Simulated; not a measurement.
# Cs5Br15Sn5, PBE: a self-consistent calculation at fixed positions

Program: an electronic-structure code (development build), plane waves with its own PAW datasets. The cell is a slab in vacuum. It was generated, and needn't be a real material.

## Input

Lengths are in Å, energies in eV and positions fractional. Keys for the starting density, mixing and convergence are left out.

```yaml
crystal:
  lattice:
    - [5.644153, 0.0, 0.0]
    - [0.027145, -5.645612, 0.0]
    - [0.0, 0.0, 35.266598]
  atoms:
    - { symbol: Cs, position: [0.960765, 0.024083, 0.040906] }
    - { symbol: Cs, position: [0.996052, 0.964417, 0.200084] }
    - { symbol: Cs, position: [0.998624, 0.995332, 0.35355] }
    - { symbol: Cs, position: [0.972574, 0.958764, 0.529503] }
    - { symbol: Cs, position: [0.964669, 0.969824, 0.683572] }
    - { symbol: Br, position: [0.995789, 0.467431, 0.112747] }
    - { symbol: Br, position: [0.988953, 0.472409, 0.280611] }
    - { symbol: Br, position: [0.008723, 0.492604, 0.448085] }
    - { symbol: Br, position: [0.994253, 0.496354, 0.603594] }
    - { symbol: Br, position: [0.97314, 0.481136, 0.759387] }
    - { symbol: Br, position: [0.459478, 0.460082, 0.036961] }
    - { symbol: Br, position: [0.490536, 0.460121, 0.185831] }
    - { symbol: Br, position: [0.531557, 0.502614, 0.354667] }
    - { symbol: Br, position: [0.4901, 0.457939, 0.525175] }
    - { symbol: Br, position: [0.457757, 0.475715, 0.67518] }
    - { symbol: Br, position: [0.507685, 0.005737, 0.115571] }
    - { symbol: Br, position: [0.477954, 0.955896, 0.284806] }
    - { symbol: Br, position: [0.467736, 0.001946, 0.448247] }
    - { symbol: Br, position: [0.44925, 0.989531, 0.602967] }
    - { symbol: Br, position: [0.45262, 0.993064, 0.749618] }
    - { symbol: Sn, position: [0.497323, 0.499064, 0.121281] }
    - { symbol: Sn, position: [0.499093, 0.479129, 0.27073] }
    - { symbol: Sn, position: [0.536961, 0.494485, 0.435411] }
    - { symbol: Sn, position: [0.476068, 0.500929, 0.594948] }
    - { symbol: Sn, position: [0.526123, 0.519693, 0.759658] }
kpoints:
  mp_grid: { grid: [3, 3, 1], shift: [0.5, 0.5, 0.0] }
magnetization:
  spin_polarized: false
scf:
  occupations: { method: fermi_dirac }
  lower_state_search: "off"
hamiltonian:
  pseudopotentials: { kind: paw }
  xc: pbe
basis:
  ecutwfc: 420
```

## Result

- Free energy: -100249.3424 eV per cell, -4009.9737 eV per atom (its zero depends on the PAW datasets)
- Energy extrapolated to zero smearing: -100249.3121 eV per cell
- Valence electrons: 220
- k-points at the start of the run: 5
- Spin: not polarised

Electrons near each atom are the smooth valence density's integral over a sphere (radii in Å: Cs 1.40, Br 1.40, Sn 1.40). The spheres may overlap, only waves up to 11 Å⁻¹ are summed, and the values aren't ionic charges.

| Atom | Electrons |
|---|---|
| Cs 1 | 6.67 |
| Cs 2 | 6.67 |
| Cs 3 | 6.68 |
| Cs 4 | 6.68 |
| Cs 5 | 6.68 |
| Br 6 | 6.11 |
| Br 7 | 6.11 |
| Br 8 | 6.10 |
| Br 9 | 6.12 |
| Br 10 | 6.13 |
| Br 11 | 6.06 |
| Br 12 | 6.30 |
| Br 13 | 6.08 |
| Br 14 | 6.17 |
| Br 15 | 6.07 |
| Br 16 | 6.11 |
| Br 17 | 6.10 |
| Br 18 | 6.08 |
| Br 19 | 6.11 |
| Br 20 | 6.10 |
| Sn 21 | 12.31 |
| Sn 22 | 12.08 |
| Sn 23 | 12.04 |
| Sn 24 | 12.20 |
| Sn 25 | 12.07 |

Long-wave Fourier components of the smooth valence density, as its integral over the cell times exp(-iG·r), in electrons:

| h k l | d, Å | Re | Im |
|---|---|---|---|
| 0 0 1 | 35.267 | -42.6 | -26.3 |
| 0 0 2 | 17.633 | -18.8 | -43.1 |
| 0 0 3 | 11.755 | 2.37 | -27.3 |
| 0 0 4 | 8.817 | 8.07 | -15.7 |
| 0 0 5 | 7.053 | -3.16 | 3.19 |
| 0 0 6 | 5.878 | -39.3 | 31.2 |
| 0 1 0 | 5.646 | -53.7 | -3.31 |
| 1 0 0 | 5.644 | -52.8 | 0.63 |
| 0 1 1 | 5.575 | 7.33 | 1.94 |
| 0 1 -1 | 5.575 | 15.3 | -8.59 |
| 1 0 1 | 5.573 | 13.2 | 6.29 |
| 1 0 -1 | 5.573 | 9.75 | -4.94 |
| 0 1 2 | 5.377 | 6.41 | 5.47 |
| 0 1 -2 | 5.377 | 9.87 | -11.6 |

This state isn't known to be the ground state.
